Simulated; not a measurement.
# Ca2Cu4O6, PBE +U: a self-consistent calculation at fixed positions

Program: an electronic-structure code (development build), plane waves with its own PAW datasets. The cell matches entry 2002243 of the Crystallography Open Database, at 1.006 times its volume per atom.

## Input

Lengths are in Å, energies in eV and positions fractional. Keys for the starting density, mixing and convergence are left out.

```yaml
crystal:
  lattice:
    - [9.86916505, 0.0, 0.0]
    - [0.0, 4.11799679, 0.0]
    - [0.0, 0.0, 3.47675154]
  atoms:
    - { symbol: Ca, position: [0.25, 0.25, 0.3433], spin: 0.0 }
    - { symbol: Ca, position: [0.75, 0.75, 0.6567], spin: 0.0 }
    - { symbol: Cu, position: [0.084, 0.75, 0.8466], spin: 1.0 }
    - { symbol: Cu, position: [0.416, 0.75, 0.8466], spin: 1.0 }
    - { symbol: Cu, position: [0.584, 0.25, 0.1534], spin: 1.0 }
    - { symbol: Cu, position: [0.916, 0.25, 0.1534], spin: 1.0 }
    - { symbol: O, position: [0.079, 0.25, 0.871], spin: 0.0 }
    - { symbol: O, position: [0.421, 0.25, 0.871], spin: 0.0 }
    - { symbol: O, position: [0.579, 0.75, 0.129], spin: 0.0 }
    - { symbol: O, position: [0.921, 0.75, 0.129], spin: 0.0 }
    - { symbol: O, position: [0.25, 0.75, 0.585], spin: 0.0 }
    - { symbol: O, position: [0.75, 0.25, 0.415], spin: 0.0 }
kpoints:
  mp_grid: { grid: [2, 5, 5], shift: [0.5, 0.5, 0.0] }
magnetization:
  spin_polarized: true
scf:
  occupations: { method: fermi_dirac, width: 0.0584 }
hamiltonian:
  pseudopotentials: { kind: paw }
  xc: pbe
  hubbard:
    projectors: all-electron-ortho-atomic
    sites: [{ species: Cu, l: d, u_eff: 4.62 }]
total_charge: 1
basis:
  ecutwfc: 420
```

## Result

- Free energy: -33546.0287 eV per cell, -2795.5024 eV per atom (its zero depends on the PAW datasets)
- Energy extrapolated to zero smearing: -33546.0178 eV per cell
- Valence electrons: 131
- k-points at the start of the run: 9
- Spin: collinear, with every site's spin moment under 0.01 μB

Electrons near each atom are the smooth valence density's integral over a sphere (radii in Å: Ca 1.40, Cu 1.40, O 0.95). The spheres may overlap, only waves up to 11 Å⁻¹ are summed, and the values aren't ionic charges.

| Atom | Electrons |
|---|---|
| Ca 1 | 8.74 |
| Ca 2 | 8.74 |
| Cu 3 | 19.02 |
| Cu 4 | 19.02 |
| Cu 5 | 19.02 |
| Cu 6 | 19.02 |
| O 7 | 5.58 |
| O 8 | 5.58 |
| O 9 | 5.58 |
| O 10 | 5.58 |
| O 11 | 5.66 |
| O 12 | 5.66 |

Long-wave Fourier components of the smooth valence density, as its integral over the cell times exp(-iG·r), in electrons:

| h k l | d, Å | Re | Im |
|---|---|---|---|
| 2 0 0 | 4.935 | 18.8 | 0.00 |
| 1 1 0 | 3.800 | 18.9 | 0.00 |
| 1 -1 0 | 3.800 | -18.9 | 0.00 |
| 0 0 1 | 3.477 | 32.8 | 0.00 |
| 1 0 1 | 3.279 | 25.9 | 0.00 |
| 1 0 -1 | 3.279 | -25.9 | 0.00 |
| 2 0 1 | 2.842 | 35.7 | 0.00 |
| 2 0 -1 | 2.842 | 35.7 | 0.00 |
| 0 1 1 | 2.657 | -45.6 | 0.00 |
| 0 1 -1 | 2.657 | 45.6 | 0.00 |
| 3 1 0 | 2.570 | 39.7 | 0.00 |
| 3 -1 0 | 2.570 | -39.7 | 0.00 |
| 1 1 1 | 2.565 | 8.77 | 0.00 |
| 1 1 -1 | 2.565 | 8.77 | 0.00 |

This state isn't known to be the ground state.
